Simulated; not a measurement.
# F11Ir2VNa, r2SCAN: a self-consistent calculation at fixed positions

Program: an electronic-structure code (development build), plane waves with its own PAW datasets. The cell is a known structure type with other elements put in, at an estimated volume. It was generated, and needn't be a real material.

## Input

Lengths are in Å, energies in eV and positions fractional. Keys for the starting density, mixing and convergence are left out.

```yaml
crystal:
  lattice:
    - [4.476404, 3.323011, 0.0]
    - [4.476404, -3.323011, 0.0]
    - [3.346482, 0.0, -6.831017]
  atoms:
    - { symbol: F, position: [0.26589, 0.26589, 0.89111] }
    - { symbol: F, position: [0.73411, 0.73411, 0.10889] }
    - { symbol: Ir, position: [0.50282, 0.50282, 0.7662] }
    - { symbol: Ir, position: [0.49718, 0.49718, 0.2338] }
    - { symbol: V, position: [0.0, 0.0, 0.5] }
    - { symbol: F, position: [0.5, 0.5, 0.5] }
    - { symbol: F, position: [0.22143, 0.80249, 0.69197] }
    - { symbol: F, position: [0.19751, 0.77857, 0.30803] }
    - { symbol: F, position: [0.77857, 0.19751, 0.30803] }
    - { symbol: F, position: [0.80249, 0.22143, 0.69197] }
    - { symbol: F, position: [0.33117, 0.66883, 0.0] }
    - { symbol: F, position: [0.66883, 0.33117, 0.0] }
    - { symbol: Na, position: [0.0, 0.0, 0.0] }
    - { symbol: F, position: [0.25288, 0.25288, 0.35132] }
    - { symbol: F, position: [0.74712, 0.74712, 0.64868] }
kpoints:
  mp_grid: { grid: [4, 4, 3], shift: [0.5, 0.5, 0.5] }
magnetization:
  spin_polarized: false
scf:
  occupations: { method: cold, width: 0.0385 }
  lower_state_search: "off"
hamiltonian:
  pseudopotentials: { kind: paw }
  xc: r2scan
basis:
  ecutwfc: 500
```

## Result

- Free energy: -37206.7342 eV per cell, -2480.4489 eV per atom (its zero depends on the PAW datasets)
- Energy extrapolated to zero smearing: -37206.7329 eV per cell
- Valence electrons: 133
- k-points at the start of the run: 16
- Spin: not polarised

Electrons near each atom are the smooth valence density's integral over a sphere (radii in Å: F 0.96, Ir 1.40, V 1.40, Na 1.40). The spheres may overlap, only waves up to 11 Å⁻¹ are summed, and the values aren't ionic charges.

| Atom | Electrons |
|---|---|
| F 1 | 6.77 |
| F 2 | 6.77 |
| Ir 3 | 16.23 |
| Ir 4 | 16.23 |
| V 5 | 12.05 |
| F 6 | 6.76 |
| F 7 | 6.75 |
| F 8 | 6.75 |
| F 9 | 6.75 |
| F 10 | 6.75 |
| F 11 | 6.74 |
| F 12 | 6.74 |
| Na 13 | 8.46 |
| F 14 | 6.76 |
| F 15 | 6.76 |

Long-wave Fourier components of the smooth valence density, as its integral over the cell times exp(-iG·r), in electrons:

| h k l | d, Å | Re | Im |
|---|---|---|---|
| 0 0 1 | 6.831 | -0.48 | 0.00 |
| 0 1 0 | 5.122 | -16.6 | 0.00 |
| 1 0 0 | 5.122 | -16.6 | 0.00 |
| 1 0 1 | 4.793 | -10.4 | 0.00 |
| 0 1 1 | 4.793 | -10.4 | 0.00 |
| 1 1 1 | 4.416 | -1.44 | 0.00 |
| 1 1 0 | 4.020 | 59.0 | 0.00 |
| 0 1 -1 | 3.638 | -5.06 | 0.00 |
| 1 0 -1 | 3.638 | -5.06 | 0.00 |
| 1 1 2 | 3.460 | -8.97 | 0.00 |
| 0 0 2 | 3.416 | -6.33 | 0.00 |
| 1 -1 0 | 3.323 | 39.5 | 0.00 |
| 0 1 2 | 3.301 | 42.2 | 0.00 |
| 1 0 2 | 3.301 | 42.2 | 0.00 |

This state isn't known to be the ground state.
